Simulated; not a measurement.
# Li4Be2Si2O8, r2SCAN: a self-consistent calculation at fixed positions

Program: an electronic-structure code (development build), plane waves with its own PAW datasets. The cell matches entry 9013066 of the Crystallography Open Database, at 1.022 times its volume per atom.

## Input

Lengths are in Å, energies in eV and positions fractional. Keys for the starting density, mixing and convergence are left out.

```yaml
crystal:
  lattice:
    - [4.714149, 0.0, 0.0]
    - [0.0, 4.986119, 0.0]
    - [-0.035568, 0.0, 6.174628]
  atoms:
    - { symbol: Li, position: [0.0, 0.162, 0.56] }
    - { symbol: Li, position: [0.5, 0.838, 0.06] }
    - { symbol: Li, position: [0.5, 0.325, 0.735] }
    - { symbol: Li, position: [0.0, 0.675, 0.235] }
    - { symbol: Be, position: [0.52, 0.33, 0.245] }
    - { symbol: Be, position: [0.02, 0.67, 0.745] }
    - { symbol: Si, position: [0.0, 0.17, 0.0] }
    - { symbol: Si, position: [0.5, 0.83, 0.5] }
    - { symbol: O, position: [0.355, 0.16, 0.05] }
    - { symbol: O, position: [0.855, 0.84, 0.55] }
    - { symbol: O, position: [0.42, 0.15, 0.455] }
    - { symbol: O, position: [0.92, 0.85, 0.955] }
    - { symbol: O, position: [0.42, 0.65, 0.235] }
    - { symbol: O, position: [0.92, 0.35, 0.735] }
    - { symbol: O, position: [0.845, 0.345, 0.205] }
    - { symbol: O, position: [0.345, 0.655, 0.705] }
kpoints:
  mp_grid: { grid: [4, 4, 3], shift: [0.5, 0.0, 0.0] }
magnetization:
  spin_polarized: false
scf:
  occupations: { method: fermi_dirac, width: 0.042 }
  lower_state_search: "off"
hamiltonian:
  pseudopotentials: { kind: paw }
  xc: r2scan
basis:
  ecutwfc: 500
```

## Result

- Free energy: -6853.6613 eV per cell, -428.3538 eV per atom (its zero depends on the PAW datasets)
- Energy extrapolated to zero smearing: -6853.6613 eV per cell
- Valence electrons: 72
- k-points at the start of the run: 18
- Spin: not polarised

Electrons near each atom are the smooth valence density's integral over a sphere (radii in Å: Li 1.40, Be 1.31, Si 1.40, O 0.95). The spheres may overlap, only waves up to 11 Å⁻¹ are summed, and the values aren't ionic charges.

| Atom | Electrons |
|---|---|
| Li 1 | 5.53 |
| Li 2 | 5.53 |
| Li 3 | 3.75 |
| Li 4 | 3.75 |
| Be 5 | 4.56 |
| Be 6 | 4.56 |
| Si 7 | 5.70 |
| Si 8 | 5.70 |
| O 9 | 5.90 |
| O 10 | 5.90 |
| O 11 | 5.90 |
| O 12 | 5.90 |
| O 13 | 5.86 |
| O 14 | 5.86 |
| O 15 | 5.90 |
| O 16 | 5.90 |

Long-wave Fourier components of the smooth valence density, as its integral over the cell times exp(-iG·r), in electrons:

| h k l | d, Å | Re | Im |
|---|---|---|---|
| 0 1 0 | 4.986 | 1.08 | 0.00 |
| 0 1 1 | 3.879 | -1.23 | -0.88 |
| 0 1 -1 | 3.879 | 1.23 | -0.88 |
| 1 0 -1 | 3.757 | 3.28 | -7.90 |
| 1 0 1 | 3.736 | 2.17 | 5.70 |
| 1 1 0 | 3.425 | 0.30 | -0.40 |
| 1 -1 0 | 3.425 | -0.30 | 0.40 |
| 0 0 2 | 3.087 | -1.73 | -10.8 |
| 1 1 -1 | 3.001 | 3.71 | -4.59 |
| 1 -1 -1 | 3.001 | 3.71 | -4.59 |
| 1 1 1 | 2.990 | -3.36 | 0.06 |
| 1 -1 1 | 2.990 | -3.36 | 0.06 |
| 0 1 2 | 2.625 | 20.4 | 2.55 |
| 0 1 -2 | 2.625 | 20.4 | -2.55 |

This state isn't known to be the ground state.
